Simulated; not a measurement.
# Cr8Ta4, PBE: a self-consistent calculation at fixed positions

Program: an electronic-structure code (development build), plane waves with its own PAW datasets. The cell matches entry 1527318 of the Crystallography Open Database, at 1.039 times its volume per atom.

## Input

Lengths are in Å, energies in eV and positions fractional. Keys for the starting density, mixing and convergence are left out.

```yaml
crystal:
  lattice:
    - [4.988619, 0.0, 0.0]
    - [-2.49431, 4.320276, 0.0]
    - [0.0, 0.0, 8.166142]
  atoms:
    - { symbol: Cr, position: [0.833, 0.666, 0.25] }
    - { symbol: Cr, position: [0.167, 0.833, 0.75] }
    - { symbol: Cr, position: [0.334, 0.167, 0.25] }
    - { symbol: Cr, position: [0.167, 0.334, 0.75] }
    - { symbol: Cr, position: [0.833, 0.167, 0.25] }
    - { symbol: Cr, position: [0.666, 0.833, 0.75] }
    - { symbol: Ta, position: [0.3333, 0.6667, 0.063] }
    - { symbol: Ta, position: [0.6666, 0.3333, 0.563] }
    - { symbol: Ta, position: [0.3333, 0.6667, 0.437] }
    - { symbol: Ta, position: [0.6667, 0.3334, 0.937] }
    - { symbol: Cr, position: [0.0, 0.0, 0.0] }
    - { symbol: Cr, position: [0.0, 0.0, 0.5] }
kpoints:
  mp_grid: { grid: [4, 4, 3], shift: [0.0, 0.0, 0.0] }
magnetization:
  spin_polarized: false
scf:
  occupations: { method: fermi_dirac }
  lower_state_search: "off"
hamiltonian:
  pseudopotentials: { kind: paw }
  xc: pbe
basis:
  ecutwfc: 420
```

## Result

- Free energy: -66752.1133 eV per cell, -5562.6761 eV per atom (its zero depends on the PAW datasets)
- Energy extrapolated to zero smearing: -66751.9153 eV per cell
- Valence electrons: 164
- k-points at the start of the run: 17
- Spin: not polarised

Electrons near each atom are the smooth valence density's integral over a sphere (radii in Å: Cr 1.40, Ta 1.40). The spheres may overlap, only waves up to 11 Å⁻¹ are summed, and the values aren't ionic charges.

| Atom | Electrons |
|---|---|
| Cr 1 | 13.80 |
| Cr 2 | 13.80 |
| Cr 3 | 13.80 |
| Cr 4 | 13.80 |
| Cr 5 | 13.80 |
| Cr 6 | 13.80 |
| Ta 7 | 11.09 |
| Ta 8 | 11.09 |
| Ta 9 | 11.09 |
| Ta 10 | 11.09 |
| Cr 11 | 13.80 |
| Cr 12 | 13.80 |

Long-wave Fourier components of the smooth valence density, as its integral over the cell times exp(-iG·r), in electrons:

| h k l | d, Å | Re | Im |
|---|---|---|---|
| 0 1 0 | 4.320 | 15.7 | 0.00 |
| 1 0 0 | 4.320 | 15.7 | 0.00 |
| 1 -1 0 | 4.320 | 15.7 | -0.01 |
| 0 0 2 | 4.083 | -19.8 | 0.00 |
| 0 1 1 | 3.819 | -7.68 | 0.00 |
| 0 1 -1 | 3.819 | 7.67 | 0.00 |
| 1 0 1 | 3.819 | 7.68 | 0.00 |
| 1 0 -1 | 3.819 | -7.67 | 0.00 |
| 1 -1 1 | 3.819 | -7.68 | 0.00 |
| 1 -1 -1 | 3.819 | 7.68 | 0.00 |
| 0 1 2 | 2.967 | 0.42 | 0.00 |
| 0 1 -2 | 2.967 | 0.43 | 0.00 |
| 1 0 2 | 2.967 | 0.42 | 0.00 |
| 1 0 -2 | 2.967 | 0.43 | 0.00 |

This state isn't known to be the ground state.
